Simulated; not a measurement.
# NCH5, a composed functional: a self-consistent calculation at fixed positions

Program: an electronic-structure code (development build), plane waves with its own PAW datasets. The system is an isolated atom, molecule or cluster in a periodic box.

## Input

Lengths are in Å, energies in eV and positions fractional. Keys for the starting density, mixing and convergence are left out.

```yaml
crystal:
  lattice:
    - [10.53042, 0.0, 0.0]
    - [0.0, 9.8519, 0.0]
    - [0.0, 0.0, 10.432672]
  atoms:
    - { symbol: "N", position: [0.43551503, 0.515610385, 0.547702494] }
    - { symbol: C, position: [0.560047245, 0.497556457, 0.485098156] }
    - { symbol: H, position: [0.380873168, 0.547738323, 0.488332085] }
    - { symbol: H, position: [0.456297992, 0.592895352, 0.615558301] }
    - { symbol: H, position: [0.619126832, 0.579290072, 0.498733607] }
    - { symbol: H, position: [0.544698903, 0.490930557, 0.384441699] }
    - { symbol: H, position: [0.601248472, 0.407104648, 0.50905823] }
kpoints:
  mp_grid: { grid: [1, 1, 1], shift: [0.0, 0.0, 0.0] }
magnetization:
  spin_polarized: false
scf:
  occupations: { method: fermi_dirac }
  lower_state_search: "off"
hamiltonian:
  pseudopotentials: { kind: paw }
  xc: { exchange: { pbe: 0.67, slater: 0.33 }, correlation: vwn5 }
basis:
  ecutwfc: 420
```

## Result

- Free energy: -718.2372 eV per cell, -102.6053 eV per atom (its zero depends on the PAW datasets)
- Energy extrapolated to zero smearing: -718.2372 eV per cell
- Valence electrons: 14
- k-points at the start of the run: 1
- Spin: not polarised

Electrons near each atom are the smooth valence density's integral over a sphere (radii in Å: N 1.02, C 1.06, H 0.66). The spheres may overlap, only waves up to 11 Å⁻¹ are summed, and the values aren't ionic charges.

| Atom | Electrons |
|---|---|
| N 1 | 5.52 |
| C 2 | 4.86 |
| H 3 | 1.22 |
| H 4 | 0.89 |
| H 5 | 0.97 |
| H 6 | 0.92 |
| H 7 | 0.98 |

Long-wave Fourier components of the smooth valence density, as its integral over the cell times exp(-iG·r), in electrons:

| h k l | d, Å | Re | Im |
|---|---|---|---|
| 1 0 0 | 10.530 | -12.0 | 0.02 |
| 0 0 1 | 10.433 | -12.8 | 1.12 |
| 0 1 0 | 9.852 | -12.9 | 0.94 |
| 1 0 1 | 7.411 | 12.0 | -1.07 |
| 1 0 -1 | 7.411 | 9.92 | 0.88 |
| 1 1 0 | 7.194 | 11.6 | -0.73 |
| 1 -1 0 | 7.194 | 10.7 | 0.87 |
| 0 1 1 | 7.163 | 11.4 | -1.80 |
| 0 1 -1 | 7.163 | 12.2 | 0.17 |
| 1 1 1 | 5.923 | -11.2 | 1.65 |
| 1 1 -1 | 5.923 | -9.96 | -0.28 |
| 1 -1 1 | 5.923 | -11.0 | 0.05 |
| 1 -1 -1 | 5.923 | -8.43 | -1.43 |
| 2 0 0 | 5.265 | 7.29 | 0.12 |

This state isn't known to be the ground state.
